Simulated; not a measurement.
# TeNa2, a composed functional: a self-consistent calculation at fixed positions

Program: an electronic-structure code (development build), plane waves with its own PAW datasets. The cell matches entry 4344367 of the Crystallography Open Database, at 1.019 times its volume per atom.

## Input

Lengths are in Å, energies in eV and positions fractional. Keys for the starting density, mixing and convergence are left out.

```yaml
crystal:
  lattice:
    - [0.0, 3.673391, 3.673391]
    - [3.673391, 0.0, 3.673391]
    - [3.673391, 3.673391, 0.0]
  atoms:
    - { symbol: Te, position: [0.0, 0.0, 0.0] }
    - { symbol: Na, position: [0.25, 0.25, 0.25] }
    - { symbol: Na, position: [0.75, 0.75, 0.75] }
kpoints:
  mp_grid: { grid: [4, 4, 4], shift: [0.0, 0.0, 0.0] }
magnetization:
  spin_polarized: false
scf:
  occupations: { method: fermi_dirac }
  lower_state_search: "off"
hamiltonian:
  pseudopotentials: { kind: paw }
  xc: { exchange: { b88: 0.71, slater: 0.29 }, correlation: pbe }
basis:
  ecutwfc: 420
```

## Result

- Free energy: -9893.7019 eV per cell, -3297.9006 eV per atom (its zero depends on the PAW datasets)
- Energy extrapolated to zero smearing: -9893.7019 eV per cell
- Valence electrons: 34
- k-points at the start of the run: 8
- Spin: not polarised

Electrons near each atom are the smooth valence density's integral over a sphere (radii in Å: Te 1.40, Na 1.40). The spheres may overlap, only waves up to 11 Å⁻¹ are summed, and the values aren't ionic charges.

| Atom | Electrons |
|---|---|
| Te 1 | 14.18 |
| Na 2 | 8.23 |
| Na 3 | 8.23 |

Long-wave Fourier components of the smooth valence density, as its integral over the cell times exp(-iG·r), in electrons:

| h k l | d, Å | Re | Im |
|---|---|---|---|
| 0 1 0 | 4.242 | 12.1 | 0.00 |
| 1 0 0 | 4.242 | 12.1 | 0.00 |
| 1 1 1 | 4.242 | 12.1 | 0.00 |
| 0 0 1 | 4.242 | 12.1 | 0.00 |
| 0 1 1 | 3.673 | -3.21 | 0.00 |
| 1 0 1 | 3.673 | -3.21 | 0.00 |
| 1 1 0 | 3.673 | -3.21 | 0.00 |
| 1 1 2 | 2.598 | 20.6 | 0.00 |
| 1 2 1 | 2.598 | 20.6 | 0.00 |
| 1 -1 0 | 2.598 | 20.6 | 0.00 |
| 2 1 1 | 2.598 | 20.6 | 0.00 |
| 0 1 -1 | 2.598 | 20.6 | 0.00 |
| 1 0 -1 | 2.598 | 20.6 | 0.00 |
| 0 2 1 | 2.215 | 6.72 | 0.00 |

This state isn't known to be the ground state.
